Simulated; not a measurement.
# ZnWO6Sr2, r2SCAN: a self-consistent calculation at fixed positions

Program: an electronic-structure code (development build), plane waves with its own PAW datasets. The cell is strained, with displaced atoms. It was generated, and needn't be a real material.

## Input

Lengths are in Å, energies in eV and positions fractional. Keys for the starting density, mixing and convergence are left out.

```yaml
crystal:
  lattice:
    - [-0.01907, 4.130099, 4.097475]
    - [4.04977, 0.040535, 4.037871]
    - [4.086513, 4.107237, 0.003792]
  atoms:
    - { symbol: Zn, position: [0.528692, 0.483029, 0.46198] }
    - { symbol: W, position: [0.063626, 0.953293, 0.976518] }
    - { symbol: O, position: [0.692508, 0.311685, 0.266923] }
    - { symbol: O, position: [0.308999, 0.768986, 0.237256] }
    - { symbol: O, position: [0.263451, 0.735404, 0.72096] }
    - { symbol: O, position: [0.672944, 0.323442, 0.767771] }
    - { symbol: O, position: [0.200789, 0.336065, 0.749143] }
    - { symbol: O, position: [0.695505, 0.743815, 0.298356] }
    - { symbol: Sr, position: [0.254257, 0.208921, 0.259031] }
    - { symbol: Sr, position: [0.773467, 0.792665, 0.749565] }
kpoints:
  mp_grid: { grid: [4, 4, 4], shift: [0.5, 0.0, 0.5] }
magnetization:
  spin_polarized: false
scf:
  occupations: { method: fermi_dirac }
  lower_state_search: "off"
hamiltonian:
  pseudopotentials: { kind: paw }
  xc: r2scan
basis:
  ecutwfc: 500
```

## Result

- Free energy: -24243.5969 eV per cell, -2424.3597 eV per atom (its zero depends on the PAW datasets)
- Energy extrapolated to zero smearing: -24243.5557 eV per cell
- Valence electrons: 82
- k-points at the start of the run: 32
- Spin: not polarised

Electrons near each atom are the smooth valence density's integral over a sphere (radii in Å: Zn 1.40, W 1.40, O 0.95, Sr 1.40). The spheres may overlap, only waves up to 11 Å⁻¹ are summed, and the values aren't ionic charges.

| Atom | Electrons |
|---|---|
| Zn 1 | 14.26 |
| W 2 | 12.05 |
| O 3 | 5.90 |
| O 4 | 5.68 |
| O 5 | 5.66 |
| O 6 | 5.57 |
| O 7 | 5.59 |
| O 8 | 5.63 |
| Sr 9 | 8.02 |
| Sr 10 | 8.00 |

Long-wave Fourier components of the smooth valence density, as its integral over the cell times exp(-iG·r), in electrons:

| h k l | d, Å | Re | Im |
|---|---|---|---|
| 1 0 0 | 4.751 | -6.72 | -2.59 |
| 1 1 1 | 4.721 | -8.68 | -0.31 |
| 0 0 1 | 4.716 | -2.18 | -0.77 |
| 0 1 0 | 4.659 | -4.03 | 3.23 |
| 1 0 1 | 4.098 | 16.7 | 2.94 |
| 0 1 1 | 4.077 | 14.9 | 1.59 |
| 1 1 0 | 4.065 | 17.3 | -3.78 |
| 2 1 1 | 2.909 | 15.8 | -3.55 |
| 1 0 -1 | 2.899 | 13.8 | -11.8 |
| 1 1 2 | 2.897 | 14.4 | 3.14 |
| 1 -1 0 | 2.884 | 14.3 | -7.70 |
| 0 1 -1 | 2.864 | 15.4 | 1.69 |
| 1 2 1 | 2.859 | 13.5 | 2.65 |
| 2 0 1 | 2.479 | 0.38 | -2.05 |

This state isn't known to be the ground state.
